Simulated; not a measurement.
# Al2N2, a composed functional: a self-consistent calculation at fixed positions

Program: an electronic-structure code (development build), plane waves with its own PAW datasets. The cell is strained, with displaced atoms. It was generated, and needn't be a real material.

## Input

Lengths are in Å, energies in eV and positions fractional. Keys for the starting density, mixing and convergence are left out.

```yaml
crystal:
  lattice:
    - [1.652631, 2.604847, -0.003086]
    - [-1.501125, 2.517374, 0.004659]
    - [-0.012647, 0.001483, 5.067029]
  atoms:
    - { symbol: Al, position: [0.260779, 0.394769, 0.030931] }
    - { symbol: Al, position: [0.666951, 0.658172, 0.491385] }
    - { symbol: "N", position: [0.439366, 0.277409, 0.371332] }
    - { symbol: "N", position: [0.715151, 0.608052, 0.859269] }
kpoints:
  mp_grid: { grid: [4, 5, 2], shift: [0, 0, 0] }
magnetization:
  spin_polarized: false
scf:
  occupations: { method: fermi_dirac }
hamiltonian:
  pseudopotentials: { kind: paw }
  xc:
    exchange: pbe
    correlation: pbe
    exx: { coeff: 0.186, omega: 0.288 }
basis:
  ecutwfc: 420
```

## Result

The hybrid ran on the mesh above. Its free energy and density were then corrected to a 6×7×4 mesh, by adding the change that a PBE run showed between the two meshes.

- Free energy: -1847.0309 eV per cell, -461.7577 eV per atom (its zero depends on the PAW datasets)
- Valence electrons: 16
- k-points at the start of the run: 22
- Spin: not polarised

Electrons near each atom are the smooth valence density's integral over a sphere (radii in Å: Al 1.40, N 1.02). The spheres may overlap, only waves up to 11 Å⁻¹ are summed, and the values aren't ionic charges.

| Atom | Electrons |
|---|---|
| Al 1 | 3.55 |
| Al 2 | 4.04 |
| N 3 | 5.34 |
| N 4 | 5.14 |

Long-wave Fourier components of the smooth valence density, as its integral over the cell times exp(-iG·r), in electrons:

| h k l | d, Å | Re | Im |
|---|---|---|---|
| 0 0 1 | 5.067 | -0.24 | -0.09 |
| 1 0 0 | 2.753 | -4.12 | 2.03 |
| 0 1 0 | 2.616 | -3.36 | -1.18 |
| 1 1 0 | 2.558 | -2.21 | 0.31 |
| 0 0 2 | 2.534 | -0.41 | 6.13 |
| 1 0 -1 | 2.423 | 4.58 | 0.78 |
| 1 0 1 | 2.415 | -1.38 | 3.90 |
| 0 1 1 | 2.329 | -4.38 | 1.59 |
| 0 1 -1 | 2.320 | 2.26 | 4.15 |
| 1 1 1 | 2.284 | 3.37 | -3.76 |
| 1 1 -1 | 2.283 | -4.14 | -2.74 |
| 1 0 -2 | 1.868 | 1.18 | 1.83 |
| 1 0 2 | 1.861 | -0.77 | -2.31 |
| 0 1 2 | 1.824 | 1.08 | -1.78 |

This state isn't known to be the ground state.
